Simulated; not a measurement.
# Pd2Hg2Cl12Cs4Br, r2SCAN: a self-consistent calculation at fixed positions

Program: an electronic-structure code (development build), plane waves with its own PAW datasets. The cell is a crystal's, with a point defect. It was generated, and needn't be a real material.

## Input

Lengths are in Å, energies in eV and positions fractional. Keys for the starting density, mixing and convergence are left out.

```yaml
crystal:
  lattice:
    - [-3.864606, 11.368564, 5.523151]
    - [7.607354, -0.032257, -0.017146]
    - [3.800093, 3.807823, -5.60477]
  atoms:
    - { symbol: Pd, position: [0.005444, 0.013837, 0.983368] }
    - { symbol: Pd, position: [0.513074, 0.023632, 0.485093] }
    - { symbol: Hg, position: [0.238579, 0.467577, 0.260718] }
    - { symbol: Hg, position: [0.751631, 0.473136, 0.759541] }
    - { symbol: Cl, position: [0.144289, 0.263945, 0.570238] }
    - { symbol: Cl, position: [0.640372, 0.267284, 0.07396] }
    - { symbol: Cl, position: [0.361342, 0.691528, 0.946129] }
    - { symbol: Cl, position: [0.855028, 0.721388, 0.419705] }
    - { symbol: Cs, position: [0.380858, 0.231151, 0.88041] }
    - { symbol: Cs, position: [0.870753, 0.238442, 0.405143] }
    - { symbol: Cs, position: [0.115532, 0.741257, 0.611954] }
    - { symbol: Cs, position: [0.620918, 0.752982, 0.127614] }
    - { symbol: Cl, position: [0.095808, 0.189416, 0.105769] }
    - { symbol: Cl, position: [0.603319, 0.169712, 0.616337] }
    - { symbol: Cl, position: [0.097867, 0.787706, 0.118605] }
    - { symbol: Cl, position: [0.618191, 0.798733, 0.603513] }
    - { symbol: Cl, position: [0.406027, 0.793212, 0.373771] }
    - { symbol: Cl, position: [0.883254, 0.765237, 0.918072] }
    - { symbol: Cl, position: [0.383709, 0.23223, 0.366189] }
    - { symbol: Cl, position: [0.884784, 0.239636, 0.854859] }
    - { symbol: Br, position: [0.273972, 0.771295, 0.250786] }
kpoints:
  mp_grid: { grid: [2, 3, 3], shift: [0.5, 0.5, 0.5] }
magnetization:
  spin_polarized: false
scf:
  occupations: { method: fermi_dirac, width: 0.0243 }
  lower_state_search: "off"
hamiltonian:
  pseudopotentials: { kind: paw }
  xc: r2scan
basis:
  ecutwfc: 500
```

## Result

- Free energy: -80186.1915 eV per cell, -3818.3901 eV per atom (its zero depends on the PAW datasets)
- Energy extrapolated to zero smearing: -80186.1855 eV per cell
- Valence electrons: 203
- k-points at the start of the run: 9
- Spin: not polarised

Electrons near each atom are the smooth valence density's integral over a sphere (radii in Å: Pd 1.40, Hg 1.40, Cl 1.28, Cs 1.40, Br 1.40). The spheres may overlap, only waves up to 11 Å⁻¹ are summed, and the values aren't ionic charges.

| Atom | Electrons |
|---|---|
| Pd 1 | 17.57 |
| Pd 2 | 17.63 |
| Hg 3 | 18.94 |
| Hg 4 | 18.48 |
| Cl 5 | 6.31 |
| Cl 6 | 6.22 |
| Cl 7 | 6.23 |
| Cl 8 | 6.17 |
| Cs 9 | 6.68 |
| Cs 10 | 6.67 |
| Cs 11 | 6.67 |
| Cs 12 | 6.67 |
| Cl 13 | 6.42 |
| Cl 14 | 6.57 |
| Cl 15 | 6.33 |
| Cl 16 | 6.22 |
| Cl 17 | 6.54 |
| Cl 18 | 6.24 |
| Cl 19 | 6.21 |
| Cl 20 | 6.22 |
| Br 21 | 6.94 |

Long-wave Fourier components of the smooth valence density, as its integral over the cell times exp(-iG·r), in electrons:

| h k l | d, Å | Re | Im |
|---|---|---|---|
| 1 0 0 | 12.484 | 0.35 | -3.20 |
| 0 0 1 | 6.705 | -0.26 | -7.36 |
| 1 -1 0 | 6.527 | -6.29 | 0.73 |
| 0 1 1 | 6.501 | 6.88 | 1.07 |
| 1 0 1 | 6.305 | -9.03 | 3.58 |
| 1 -1 -1 | 6.298 | 3.84 | -3.14 |
| 0 1 0 | 6.271 | 6.31 | -4.69 |
| 2 0 0 | 6.242 | -1.74 | -3.72 |
| 1 0 -1 | 5.575 | 70.2 | -4.75 |
| 2 -1 0 | 5.395 | 64.9 | -5.71 |
| 1 1 1 | 5.349 | 64.8 | -3.44 |
| 2 -1 -1 | 5.025 | -3.03 | 3.87 |
| 1 1 0 | 4.986 | 0.15 | 1.10 |
| 2 0 1 | 4.945 | 0.53 | 6.76 |

This state isn't known to be the ground state.
